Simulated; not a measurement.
# Sm2B2O6, r2SCAN: a self-consistent calculation at fixed positions

Program: an electronic-structure code (development build), plane waves with its own PAW datasets. The cell is a known structure type with other elements put in, at an estimated volume. It was generated, and needn't be a real material.

## Input

Lengths are in Å, energies in eV and positions fractional. Keys for the starting density, mixing and convergence are left out.

```yaml
crystal:
  lattice:
    - [2.552404, 1.473631, 4.167037]
    - [-2.552404, 1.473631, 4.167037]
    - [0.0, -2.947272, 4.167037]
  atoms:
    - { symbol: Sm, position: [0.25, 0.25, 0.25] }
    - { symbol: Sm, position: [0.75, 0.75, 0.75] }
    - { symbol: B, position: [0.0, 0.0, 0.0] }
    - { symbol: B, position: [0.5, 0.5, 0.5] }
    - { symbol: O, position: [0.7616, 0.7384, 0.25] }
    - { symbol: O, position: [0.25, 0.7616, 0.7384] }
    - { symbol: O, position: [0.7384, 0.25, 0.7616] }
    - { symbol: O, position: [0.2384, 0.2616, 0.75] }
    - { symbol: O, position: [0.75, 0.2384, 0.2616] }
    - { symbol: O, position: [0.2616, 0.75, 0.2384] }
kpoints:
  mp_grid: { grid: [4, 4, 4], shift: [0.0, 0.0, 0.0] }
magnetization:
  spin_polarized: false
scf:
  occupations: { method: fermi_dirac, width: 0.0321 }
  lower_state_search: standard
hamiltonian:
  pseudopotentials: { kind: paw }
  xc: r2scan
basis:
  ecutwfc: 500
```

## Result

- Free energy: -20237.8063 eV per cell, -2023.7806 eV per atom (its zero depends on the PAW datasets)
- Energy extrapolated to zero smearing: -20237.7476 eV per cell
- Valence electrons: 74
- k-points at the start of the run: 13
- Spin: not polarised

Electrons near each atom are the smooth valence density's integral over a sphere (radii in Å: Sm 1.40, B 1.15, O 0.95). The spheres may overlap, only waves up to 11 Å⁻¹ are summed, and the values aren't ionic charges.

| Atom | Electrons |
|---|---|
| Sm 1 | 13.62 |
| Sm 2 | 13.62 |
| B 3 | 2.76 |
| B 4 | 2.76 |
| O 5 | 5.77 |
| O 6 | 5.77 |
| O 7 | 5.77 |
| O 8 | 5.77 |
| O 9 | 5.77 |
| O 10 | 5.77 |

Long-wave Fourier components of the smooth valence density, as the integral over the cell of the density times exp(-iG·r), in electrons:

| h k l | d, Å | Re | Im |
|---|---|---|---|
| 0 1 1 | 3.609 | -7.54 | 0.00 |
| 1 0 1 | 3.609 | -7.54 | 0.00 |
| 1 1 0 | 3.609 | -7.54 | 0.00 |
| 1 -1 0 | 2.552 | 7.81 | 0.00 |
| 0 1 -1 | 2.552 | 7.81 | 0.00 |
| 1 0 -1 | 2.552 | 7.81 | 0.00 |
| 1 1 2 | 2.552 | 7.91 | 0.00 |
| 1 2 1 | 2.552 | 7.91 | 0.00 |
| 2 1 1 | 2.552 | 7.91 | 0.00 |
| 0 2 1 | 2.177 | -2.00 | 0.00 |
| 0 1 2 | 2.177 | 2.00 | 0.00 |
| 1 2 0 | 2.177 | 2.00 | 0.00 |
| 1 0 2 | 2.177 | -2.00 | 0.00 |
| 2 0 1 | 2.177 | 2.00 | 0.00 |

This state isn't known to be the ground state. Spin polarisation was switched off, and a magnetic state may lie much lower.
